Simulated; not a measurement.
# Ba4Cd4Sb4F4Hg, r2SCAN: a self-consistent calculation at fixed positions

Program: an electronic-structure code (development build), plane waves with its own PAW datasets. The cell is a crystal's, with a point defect. It was generated, and needn't be a real material.

## Input

Lengths are in Å, energies in eV and positions fractional. Keys for the starting density, mixing and convergence are left out.

```yaml
crystal:
  lattice:
    - [9.380712, 0.125036, 0.041692]
    - [0.062518, 4.667364, 0.002906]
    - [4.734696, 0.0687, 9.871393]
  atoms:
    - { symbol: Ba, position: [0.440527, 0.255208, 0.350283] }
    - { symbol: Ba, position: [0.92726, 0.228112, 0.349152] }
    - { symbol: Ba, position: [0.033067, 0.786752, 0.669302] }
    - { symbol: Ba, position: [0.54722, 0.731187, 0.630161] }
    - { symbol: Cd, position: [0.155628, 0.731637, 0.989363] }
    - { symbol: Cd, position: [0.622683, 0.728757, 0.987008] }
    - { symbol: Cd, position: [0.381311, 0.183841, 0.996776] }
    - { symbol: Cd, position: [0.869142, 0.22108, 0.987546] }
    - { symbol: Sb, position: [0.228509, 0.250564, 0.801312] }
    - { symbol: Sb, position: [0.714298, 0.262412, 0.816077] }
    - { symbol: Sb, position: [0.295855, 0.747365, 0.172232] }
    - { symbol: Sb, position: [0.795417, 0.710022, 0.179149] }
    - { symbol: F, position: [0.369711, 0.712825, 0.467684] }
    - { symbol: F, position: [0.878117, 0.756238, 0.491065] }
    - { symbol: F, position: [0.120883, 0.254618, 0.502963] }
    - { symbol: F, position: [0.627861, 0.238887, 0.528471] }
    - { symbol: Hg, position: [0.10019, 0.260048, 0.050229] }
kpoints:
  mp_grid: { grid: [2, 4, 2], shift: [0.0, 0.0, 0.0] }
magnetization:
  spin_polarized: false
scf:
  occupations: { method: cold, width: 0.0931 }
  lower_state_search: "off"
hamiltonian:
  pseudopotentials: { kind: paw }
  xc: r2scan
basis:
  ecutwfc: 500
```

## Result

- Free energy: -100007.5524 eV per cell, -5882.7972 eV per atom (its zero depends on the PAW datasets)
- Energy extrapolated to zero smearing: -100007.5545 eV per cell
- Valence electrons: 228
- k-points at the start of the run: 12
- Spin: not polarised

Electrons near each atom are the smooth valence density's integral over a sphere (radii in Å: Ba 1.40, Cd 1.40, Sb 1.40, F 0.96, Hg 1.40). The spheres may overlap, only waves up to 11 Å⁻¹ are summed, and the values aren't ionic charges.

| Atom | Electrons |
|---|---|
| Ba 1 | 7.33 |
| Ba 2 | 7.39 |
| Ba 3 | 7.31 |
| Ba 4 | 7.33 |
| Cd 5 | 19.13 |
| Cd 6 | 18.75 |
| Cd 7 | 18.94 |
| Cd 8 | 18.81 |
| Sb 9 | 13.37 |
| Sb 10 | 13.24 |
| Sb 11 | 13.24 |
| Sb 12 | 13.16 |
| F 13 | 6.72 |
| F 14 | 6.71 |
| F 15 | 6.69 |
| F 16 | 6.73 |
| Hg 17 | 19.40 |

Long-wave Fourier components of the smooth valence density, as its integral over the cell times exp(-iG·r), in electrons:

| h k l | d, Å | Re | Im |
|---|---|---|---|
| 0 0 1 | 9.850 | 69.5 | -0.73 |
| 1 0 1 | 8.497 | 5.92 | -16.6 |
| 1 0 0 | 8.438 | 10.3 | -11.4 |
| 1 0 2 | 5.402 | -0.81 | -16.0 |
| 1 0 -1 | 5.357 | 13.6 | -7.35 |
| 0 0 2 | 4.925 | 65.6 | -3.68 |
| 2 0 1 | 4.689 | 1.26 | -15.5 |
| 0 1 0 | 4.666 | 0.79 | -15.6 |
| 2 0 2 | 4.248 | 9.63 | -18.0 |
| 2 0 0 | 4.219 | -23.8 | -6.51 |
| 0 1 1 | 4.219 | 23.8 | -8.45 |
| 0 1 -1 | 4.215 | -17.3 | -13.9 |
| 1 1 1 | 4.133 | -15.0 | -13.7 |
| 1 1 0 | 4.125 | -5.23 | -17.1 |

This state isn't known to be the ground state.
